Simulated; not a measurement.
# Ni4Hf2, r2SCAN with spin-orbit coupling: a self-consistent calculation at fixed positions

Program: an electronic-structure code (development build), plane waves with its own PAW datasets. The cell is strained, with displaced atoms. It was generated, and needn't be a real material.

## Input

Lengths are in Å, energies in eV and positions fractional. Keys for the starting density, mixing and convergence are left out.

```yaml
crystal:
  lattice:
    - [0.006832, 3.316222, 3.318025]
    - [3.321373, -0.005764, 3.33062]
    - [3.320903, 3.328348, -0.005294]
  atoms:
    - { symbol: Ni, position: [0.639049, 0.620907, 0.639799] }
    - { symbol: Ni, position: [0.112275, 0.650001, 0.623462] }
    - { symbol: Ni, position: [0.602095, 0.625241, 0.132822] }
    - { symbol: Ni, position: [0.61348, 0.11928, 0.646846] }
    - { symbol: Hf, position: [0.988912, 0.992872, 0.017045] }
    - { symbol: Hf, position: [0.256387, 0.246617, 0.254794] }
kpoints:
  mp_grid: { grid: [5, 5, 5], shift: [0.5, 0.5, 0.5] }
magnetization:
  noncollinear: true
  spin_orbit: true
scf:
  occupations: { method: gaussian, width: 0.0444 }
hamiltonian:
  pseudopotentials: { kind: paw_fr }
  xc: r2scan
basis:
  ecutwfc: 500
```

## Result

- Free energy: -54792.1623 eV per cell, -9132.0270 eV per atom (its zero depends on the PAW datasets)
- Energy extrapolated to zero smearing: -54792.1613 eV per cell
- Valence electrons: 124
- k-points at the start of the run: 63
- Spin: spinor wavefunctions, with every site's spin moment under 0.01 μB

Electrons near each atom are the smooth valence density's integral over a sphere (radii in Å: Ni 1.38, Hf 1.40). The spheres may overlap, only waves up to 11 Å⁻¹ are summed, and the values aren't ionic charges.

| Atom | Electrons |
|---|---|
| Ni 1 | 18.36 |
| Ni 2 | 18.34 |
| Ni 3 | 18.35 |
| Ni 4 | 18.32 |
| Hf 5 | 24.27 |
| Hf 6 | 24.26 |

Long-wave Fourier components of the smooth valence density, as its integral over the cell times exp(-iG·r), in electrons:

| h k l | d, Å | Re | Im |
|---|---|---|---|
| 0 1 0 | 3.845 | 0.99 | 3.91 |
| 0 0 1 | 3.844 | -0.10 | 0.90 |
| 1 1 1 | 3.836 | 1.20 | -2.89 |
| 1 0 0 | 3.825 | -2.57 | 2.10 |
| 1 1 0 | 3.327 | 0.59 | 2.52 |
| 1 0 1 | 3.325 | -6.12 | 0.75 |
| 0 1 1 | 3.318 | -0.92 | -0.90 |
| 0 1 -1 | 2.358 | 28.5 | -0.27 |
| 1 2 1 | 2.352 | 28.4 | 0.24 |
| 1 1 2 | 2.351 | 28.7 | -2.83 |
| 1 0 -1 | 2.347 | 28.4 | 1.79 |
| 1 -1 0 | 2.346 | 28.7 | -3.38 |
| 2 1 1 | 2.346 | 28.5 | 5.84 |
| 1 2 0 | 2.009 | 23.4 | 32.6 |

This state isn't known to be the ground state.
